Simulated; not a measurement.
# Cl6Se2Pd, r2SCAN: a self-consistent calculation at fixed positions

Program: an electronic-structure code (development build), plane waves with its own PAW datasets. The cell is a known structure type with other elements put in, then strained and with its atoms displaced. It was generated, and needn't be a real material.

## Input

Lengths are in Å, energies in eV and positions fractional. Keys for the starting density, mixing and convergence are left out.

```yaml
crystal:
  lattice:
    - [4.331557, -0.008958, -0.003867]
    - [-0.538877, 6.817128, 0.005481]
    - [-1.159482, -2.091548, 7.827347]
  atoms:
    - { symbol: Cl, position: [0.403638, 0.04647, 0.29052] }
    - { symbol: Cl, position: [0.554882, 0.986273, 0.714797] }
    - { symbol: Cl, position: [0.226298, 0.316476, 0.068612] }
    - { symbol: Cl, position: [0.734375, 0.699802, 0.93687] }
    - { symbol: Se, position: [0.181776, 0.254742, 0.286923] }
    - { symbol: Se, position: [0.791964, 0.757746, 0.725713] }
    - { symbol: Pd, position: [0.505562, 0.497467, 0.504051] }
    - { symbol: Cl, position: [0.208621, 0.371764, 0.674027] }
    - { symbol: Cl, position: [0.796277, 0.658568, 0.337662] }
kpoints:
  mp_grid: { grid: [4, 3, 3], shift: [0.0, 0.0, 0.0] }
magnetization:
  spin_polarized: false
scf:
  occupations: { method: cold, width: 0.0279 }
  lower_state_search: "off"
hamiltonian:
  pseudopotentials: { kind: paw }
  xc: r2scan
basis:
  ecutwfc: 500
```

## Result

- Free energy: -24443.3527 eV per cell, -2715.9281 eV per atom (its zero depends on the PAW datasets)
- Energy extrapolated to zero smearing: -24443.3527 eV per cell
- Valence electrons: 92
- k-points at the start of the run: 19
- Spin: not polarised

Electrons near each atom are the smooth valence density's integral over a sphere (radii in Å: Cl 1.28, Se 1.40, Pd 1.40). The spheres may overlap, only waves up to 11 Å⁻¹ are summed, and the values aren't ionic charges.

| Atom | Electrons |
|---|---|
| Cl 1 | 6.79 |
| Cl 2 | 6.45 |
| Cl 3 | 6.43 |
| Cl 4 | 6.51 |
| Se 5 | 16.33 |
| Se 6 | 16.01 |
| Pd 7 | 17.59 |
| Cl 8 | 6.26 |
| Cl 9 | 6.22 |

Long-wave Fourier components of the smooth valence density, as its integral over the cell times exp(-iG·r), in electrons:

| h k l | d, Å | Re | Im |
|---|---|---|---|
| 0 0 1 | 7.828 | -20.2 | 0.74 |
| 0 1 0 | 6.586 | -16.2 | -0.52 |
| 0 1 -1 | 5.834 | 38.9 | 0.86 |
| 0 1 1 | 4.500 | -12.1 | 1.55 |
| 1 0 0 | 4.257 | -11.2 | 0.06 |
| 1 0 -1 | 4.033 | 35.8 | 3.75 |
| 0 0 2 | 3.914 | -15.8 | 1.53 |
| 0 1 -2 | 3.825 | -18.3 | -0.97 |
| 1 -1 0 | 3.788 | 42.8 | 2.33 |
| 1 0 1 | 3.502 | -9.39 | -2.63 |
| 1 1 -1 | 3.469 | 1.80 | -0.15 |
| 1 -1 -1 | 3.411 | -9.27 | 1.46 |
| 1 -1 1 | 3.409 | -12.8 | 1.38 |
| 1 1 0 | 3.394 | -31.3 | -1.08 |

This state isn't known to be the ground state.
